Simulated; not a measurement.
# BrH3Ba2, r2SCAN: a self-consistent calculation at fixed positions

Program: an electronic-structure code (development build), plane waves with its own PAW datasets. The cell is strained, with displaced atoms. It was generated, and needn't be a real material.

## Input

Lengths are in Å, energies in eV and positions fractional. Keys for the starting density, mixing and convergence are left out.

```yaml
crystal:
  lattice:
    - [2.099976, 3.723889, -0.01321]
    - [-2.280702, 3.828231, 0.045772]
    - [-0.10002, 0.03188, 7.544496]
  atoms:
    - { symbol: Br, position: [0.02262, 0.957154, 0.512619] }
    - { symbol: H, position: [0.31124, 0.313933, 0.135711] }
    - { symbol: H, position: [0.659705, 0.682684, 0.866668] }
    - { symbol: H, position: [0.000962, 0.005866, 0.011218] }
    - { symbol: Ba, position: [0.270016, 0.389137, 0.809793] }
    - { symbol: Ba, position: [0.671386, 0.685219, 0.205764] }
kpoints:
  mp_grid: { grid: [5, 5, 3], shift: [0.0, 0.0, 0.0] }
magnetization:
  spin_polarized: false
scf:
  occupations: { method: fermi_dirac }
  lower_state_search: "off"
hamiltonian:
  pseudopotentials: { kind: paw }
  xc: r2scan
basis:
  ecutwfc: 500
```

## Result

- Free energy: -14776.2041 eV per cell, -2462.7007 eV per atom (its zero depends on the PAW datasets)
- Energy extrapolated to zero smearing: -14776.2041 eV per cell
- Valence electrons: 30
- k-points at the start of the run: 38
- Spin: not polarised

Electrons near each atom are the smooth valence density's integral over a sphere (radii in Å: Br 1.40, H 0.66, Ba 1.40). The spheres may overlap, only waves up to 11 Å⁻¹ are summed, and the values aren't ionic charges.

| Atom | Electrons |
|---|---|
| Br 1 | 6.16 |
| H 2 | 0.68 |
| H 3 | 0.68 |
| H 4 | 0.61 |
| Ba 5 | 7.39 |
| Ba 6 | 7.37 |

Long-wave Fourier components of the smooth valence density, as the integral over the cell of the density times exp(-iG·r), in electrons:

| h k l | d, Å | Re | Im |
|---|---|---|---|
| 0 0 1 | 7.542 | 1.57 | 0.15 |
| 0 1 0 | 3.866 | -1.59 | 2.47 |
| 1 1 0 | 3.773 | -1.85 | 0.65 |
| 0 0 2 | 3.771 | -2.98 | -0.02 |
| 1 0 0 | 3.709 | 1.14 | -1.21 |
| 0 1 1 | 3.479 | 0.25 | -2.19 |
| 0 1 -1 | 3.403 | -9.57 | 0.28 |
| 1 1 1 | 3.384 | -10.3 | 0.54 |
| 1 1 -1 | 3.364 | 0.51 | -0.89 |
| 1 0 -1 | 3.354 | -9.99 | -1.54 |
| 1 0 1 | 3.304 | 2.24 | 1.41 |
| 0 1 2 | 2.737 | 6.99 | -1.61 |
| 1 1 2 | 2.677 | 4.19 | -0.08 |
| 1 0 -2 | 2.670 | 2.75 | -0.18 |

This state isn't known to be the ground state.
